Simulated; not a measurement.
# In5HgSe8, r2SCAN: a self-consistent calculation at fixed positions

Program: an electronic-structure code (development build), plane waves with its own PAW datasets. The cell is a known structure type with other elements put in, at an estimated volume. It was generated, and needn't be a real material.

## Input

Lengths are in Å, energies in eV and positions fractional. Keys for the starting density, mixing and convergence are left out.

```yaml
crystal:
  lattice:
    - [5.758319, 0.0, 0.0]
    - [0.0, 5.758319, 0.0]
    - [0.0, 0.0, 11.551924]
  atoms:
    - { symbol: In, position: [0.0, 0.5, 0.25013] }
    - { symbol: In, position: [0.5, 0.0, 0.74987] }
    - { symbol: In, position: [0.0, 0.5, 0.74987] }
    - { symbol: In, position: [0.5, 0.0, 0.25013] }
    - { symbol: Hg, position: [0.0, 0.0, 0.5] }
    - { symbol: In, position: [0.5, 0.5, 0.0] }
    - { symbol: Se, position: [0.22834, 0.22834, 0.11225] }
    - { symbol: Se, position: [0.22834, 0.77166, 0.88775] }
    - { symbol: Se, position: [0.77166, 0.77166, 0.11225] }
    - { symbol: Se, position: [0.77166, 0.22834, 0.88775] }
    - { symbol: Se, position: [0.72177, 0.72177, 0.61414] }
    - { symbol: Se, position: [0.72177, 0.27823, 0.38586] }
    - { symbol: Se, position: [0.27823, 0.27823, 0.61414] }
    - { symbol: Se, position: [0.27823, 0.72177, 0.38586] }
kpoints:
  mp_grid: { grid: [3, 3, 2], shift: [0.0, 0.0, 0.0] }
magnetization:
  spin_polarized: false
scf:
  occupations: { method: fermi_dirac, width: 0.0987 }
  lower_state_search: "off"
hamiltonian:
  pseudopotentials: { kind: paw }
  xc: r2scan
basis:
  ecutwfc: 500
```

## Result

- Free energy: -85719.8035 eV per cell, -6122.8431 eV per atom (its zero depends on the PAW datasets)
- Energy extrapolated to zero smearing: -85719.7426 eV per cell
- Valence electrons: 213
- k-points at the start of the run: 6
- Spin: not polarised

Electrons near each atom are the smooth valence density's integral over a sphere (radii in Å: In 1.40, Hg 1.40, Se 1.40). The spheres may overlap, only waves up to 11 Å⁻¹ are summed, and the values aren't ionic charges.

| Atom | Electrons |
|---|---|
| In 1 | 11.51 |
| In 2 | 11.51 |
| In 3 | 11.51 |
| In 4 | 11.51 |
| Hg 5 | 18.67 |
| In 6 | 11.55 |
| Se 7 | 15.13 |
| Se 8 | 15.13 |
| Se 9 | 15.13 |
| Se 10 | 15.13 |
| Se 11 | 15.09 |
| Se 12 | 15.09 |
| Se 13 | 15.09 |
| Se 14 | 15.09 |

Long-wave Fourier components of the smooth valence density, as its integral over the cell times exp(-iG·r), in electrons:

| h k l | d, Å | Re | Im |
|---|---|---|---|
| 0 0 1 | 11.552 | -6.51 | 0.00 |
| 0 0 2 | 5.776 | 1.70 | 0.00 |
| 0 1 0 | 5.758 | 4.17 | 0.00 |
| 1 0 0 | 5.758 | 4.17 | 0.00 |
| 0 1 1 | 5.154 | -14.0 | 0.00 |
| 0 1 -1 | 5.154 | -14.0 | 0.00 |
| 1 0 1 | 5.154 | -14.0 | 0.00 |
| 1 0 -1 | 5.154 | -14.0 | 0.00 |
| 0 1 2 | 4.078 | 5.85 | 0.00 |
| 0 1 -2 | 4.078 | 5.85 | 0.00 |
| 1 0 2 | 4.078 | 5.85 | 0.00 |
| 1 0 -2 | 4.078 | 5.85 | 0.00 |
| 1 1 0 | 4.072 | -9.94 | 0.00 |
| 1 -1 0 | 4.072 | -9.94 | 0.00 |

This state isn't known to be the ground state.
